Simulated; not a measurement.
# Br3CrCe, PBE: a self-consistent calculation at fixed positions

Program: an electronic-structure code (development build), plane waves with its own PAW datasets. The cell is a known structure type with other elements put in, then strained and with its atoms displaced. It was generated, and needn't be a real material.

## Input

Lengths are in Å, energies in eV and positions fractional. Keys for the starting density, mixing and convergence are left out.

```yaml
crystal:
  lattice:
    - [4.818991, -0.166854, 0.024451]
    - [-0.166854, 5.03537, -0.024298]
    - [0.024451, -0.024298, 4.636755]
  atoms:
    - { symbol: Br, position: [0.483119, 0.507381, 0.00771] }
    - { symbol: Br, position: [0.974446, 0.482736, 0.490787] }
    - { symbol: Br, position: [0.487708, 0.987031, 0.432867] }
    - { symbol: Cr, position: [0.487185, 0.460688, 0.539304] }
    - { symbol: Ce, position: [0.931423, 0.029261, 0.02344] }
kpoints:
  mp_grid: { grid: [4, 4, 4], shift: [0.0, 0.5, 0.5] }
magnetization:
  spin_polarized: false
scf:
  occupations: { method: fermi_dirac }
  lower_state_search: "off"
hamiltonian:
  pseudopotentials: { kind: paw }
  xc: pbe
basis:
  ecutwfc: 420
```

## Result

- Free energy: -18303.8138 eV per cell, -3660.7628 eV per atom (its zero depends on the PAW datasets)
- Energy extrapolated to zero smearing: -18303.5735 eV per cell
- Valence electrons: 47
- k-points at the start of the run: 32
- Spin: not polarised

Electrons near each atom are the smooth valence density's integral over a sphere (radii in Å: Br 1.40, Cr 1.40, Ce 1.40). The spheres may overlap, only waves up to 11 Å⁻¹ are summed, and the values aren't ionic charges.

| Atom | Electrons |
|---|---|
| Br 1 | 6.41 |
| Br 2 | 6.29 |
| Br 3 | 6.27 |
| Cr 4 | 13.87 |
| Ce 5 | 9.33 |

Long-wave Fourier components of the smooth valence density, as its integral over the cell times exp(-iG·r), in electrons:

| h k l | d, Å | Re | Im |
|---|---|---|---|
| 0 1 0 | 5.026 | -8.68 | -4.37 |
| 1 0 0 | 4.811 | -9.60 | 2.28 |
| 0 0 1 | 4.636 | -8.14 | -0.79 |
| 1 -1 0 | 3.599 | 11.4 | 2.14 |
| 0 1 -1 | 3.424 | 11.2 | 6.09 |
| 0 1 1 | 3.392 | 12.4 | -2.63 |
| 1 1 0 | 3.364 | 11.6 | 3.37 |
| 1 0 1 | 3.355 | 11.5 | 0.51 |
| 1 0 -1 | 3.322 | 10.4 | 4.25 |
| 1 -1 1 | 2.863 | 2.99 | 7.34 |
| 1 -1 -1 | 2.824 | 1.23 | 1.62 |
| 1 1 1 | 2.723 | 1.54 | 1.73 |
| 1 1 -1 | 2.722 | 2.98 | -3.22 |
| 0 2 0 | 2.513 | 16.1 | 3.29 |

This state isn't known to be the ground state.
